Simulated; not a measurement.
# Nb2O6Ge2, PBE: a self-consistent calculation at fixed positions

Program: an electronic-structure code (development build), plane waves with its own PAW datasets. The cell is disordered. It was generated, and needn't be a real material.

## Input

Lengths are in Å, energies in eV and positions fractional. Keys for the starting density, mixing and convergence are left out.

```yaml
crystal:
  lattice:
    - [4.178574, 0.278531, 1.05519]
    - [-0.014268, 4.156264, 0.105362]
    - [-0.34706, 0.878976, 5.32059]
  atoms:
    - { symbol: Nb, position: [0.979226, 0.961152, 0.232937] }
    - { symbol: O, position: [0.919148, 0.71508, 0.64547] }
    - { symbol: O, position: [0.253694, 0.428436, 0.730184] }
    - { symbol: O, position: [0.811108, 0.446602, 0.339268] }
    - { symbol: O, position: [0.907294, 0.365013, 0.907118] }
    - { symbol: O, position: [0.081503, 0.700988, 0.896707] }
    - { symbol: O, position: [0.086282, 0.065785, 0.722755] }
    - { symbol: Nb, position: [0.55976, 0.005774, 0.879032] }
    - { symbol: Ge, position: [0.360948, 0.362239, 0.318858] }
    - { symbol: Ge, position: [0.428069, 0.814276, 0.488873] }
kpoints:
  mp_grid: { grid: [4, 5, 4], shift: [0.0, 0.0, 0.5] }
magnetization:
  spin_polarized: false
scf:
  occupations: { method: fermi_dirac, width: 0.023 }
  lower_state_search: "off"
hamiltonian:
  pseudopotentials: { kind: paw }
  xc: pbe
basis:
  ecutwfc: 420
```

## Result

- Free energy: -21071.8382 eV per cell, -2107.1838 eV per atom (its zero depends on the PAW datasets)
- Energy extrapolated to zero smearing: -21071.8342 eV per cell
- Valence electrons: 90
- k-points at the start of the run: 40
- Spin: not polarised

Electrons near each atom are the smooth valence density's integral over a sphere (radii in Å: Nb 1.40, O 0.95, Ge 1.40). The spheres may overlap, only waves up to 11 Å⁻¹ are summed, and the values aren't ionic charges.

| Atom | Electrons |
|---|---|
| Nb 1 | 11.75 |
| O 2 | 5.76 |
| O 3 | 5.81 |
| O 4 | 5.67 |
| O 5 | 5.75 |
| O 6 | 5.79 |
| O 7 | 5.74 |
| Nb 8 | 11.47 |
| Ge 9 | 13.46 |
| Ge 10 | 13.91 |

Long-wave Fourier components of the smooth valence density, as its integral over the cell times exp(-iG·r), in electrons:

| h k l | d, Å | Re | Im |
|---|---|---|---|
| 0 0 1 | 5.221 | -7.68 | 1.41 |
| 1 0 0 | 4.239 | 2.29 | -9.18 |
| 0 1 0 | 4.081 | 4.10 | 3.61 |
| 1 0 1 | 3.625 | 10.4 | 11.8 |
| 0 1 1 | 3.537 | -1.85 | -3.14 |
| 1 0 -1 | 3.034 | 9.35 | 2.43 |
| 1 1 0 | 2.990 | -3.27 | 4.10 |
| 0 1 -1 | 2.969 | 9.45 | -10.4 |
| 1 1 1 | 2.942 | 0.08 | -2.09 |
| 1 -1 0 | 2.893 | -0.10 | 1.75 |
| 0 0 2 | 2.611 | -9.83 | 17.0 |
| 1 -1 -1 | 2.534 | -2.86 | 9.31 |
| 1 -1 1 | 2.526 | -8.56 | -13.7 |
| 1 0 2 | 2.426 | -10.6 | -4.45 |

This state isn't known to be the ground state.
